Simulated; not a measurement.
# Li2InAu, a composed functional: a self-consistent calculation at fixed positions

Program: an electronic-structure code (development build), plane waves with its own PAW datasets. The cell is a known structure type with other elements put in, then strained and with its atoms displaced. It was generated, and needn't be a real material.

## Input

Lengths are in Å, energies in eV and positions fractional. Keys for the starting density, mixing and convergence are left out.

```yaml
crystal:
  lattice:
    - [0.01057, 3.202848, 3.207915]
    - [3.195021, 0.003911, 3.214573]
    - [3.196548, 3.211033, 0.002385]
  atoms:
    - { symbol: Li, position: [0.245688, 0.330339, 0.268969] }
    - { symbol: Li, position: [0.503513, 0.485646, 0.534848] }
    - { symbol: In, position: [0.023794, 0.041156, 0.930702] }
    - { symbol: Au, position: [0.737625, 0.799403, 0.666335] }
kpoints:
  mp_grid: { grid: [5, 5, 5], shift: [0.5, 0.0, 0.5] }
magnetization:
  spin_polarized: false
scf:
  occupations: { method: cold, width: 0.0177 }
  lower_state_search: "off"
hamiltonian:
  pseudopotentials: { kind: paw }
  xc: { exchange: rpw86, correlation: vwn5 }
basis:
  ecutwfc: 420
```

## Result

- Free energy: -19443.8676 eV per cell, -4860.9669 eV per atom (its zero depends on the PAW datasets)
- Energy extrapolated to zero smearing: -19443.8676 eV per cell
- Valence electrons: 38
- k-points at the start of the run: 63
- Spin: not polarised

Electrons near each atom are the smooth valence density's integral over a sphere (radii in Å: Li 1.40, In 1.40, Au 1.40). The spheres may overlap, only waves up to 11 Å⁻¹ are summed, and the values aren't ionic charges.

| Atom | Electrons |
|---|---|
| Li 1 | 2.87 |
| Li 2 | 2.89 |
| In 3 | 11.70 |
| Au 4 | 18.01 |

Long-wave Fourier components of the smooth valence density, as its integral over the cell times exp(-iG·r), in electrons:

| h k l | d, Å | Re | Im |
|---|---|---|---|
| 1 1 1 | 3.704 | 12.0 | -10.9 |
| 0 0 1 | 3.700 | -1.16 | 14.1 |
| 0 1 0 | 3.698 | 9.72 | 8.79 |
| 1 0 0 | 3.687 | 5.69 | 10.3 |
| 1 1 0 | 3.210 | -4.49 | 0.71 |
| 1 0 1 | 3.205 | -2.54 | -5.06 |
| 0 1 1 | 3.191 | -3.83 | -0.34 |
| 0 1 -1 | 2.270 | 13.0 | -9.98 |
| 2 1 1 | 2.267 | 16.4 | 1.26 |
| 1 2 1 | 2.266 | 16.2 | -2.95 |
| 1 1 2 | 2.265 | 13.5 | 7.07 |
| 1 0 -1 | 2.260 | 15.4 | -6.18 |
| 1 -1 0 | 2.257 | 16.2 | 4.42 |
| 1 2 0 | 1.936 | -0.09 | -7.85 |

This state isn't known to be the ground state.
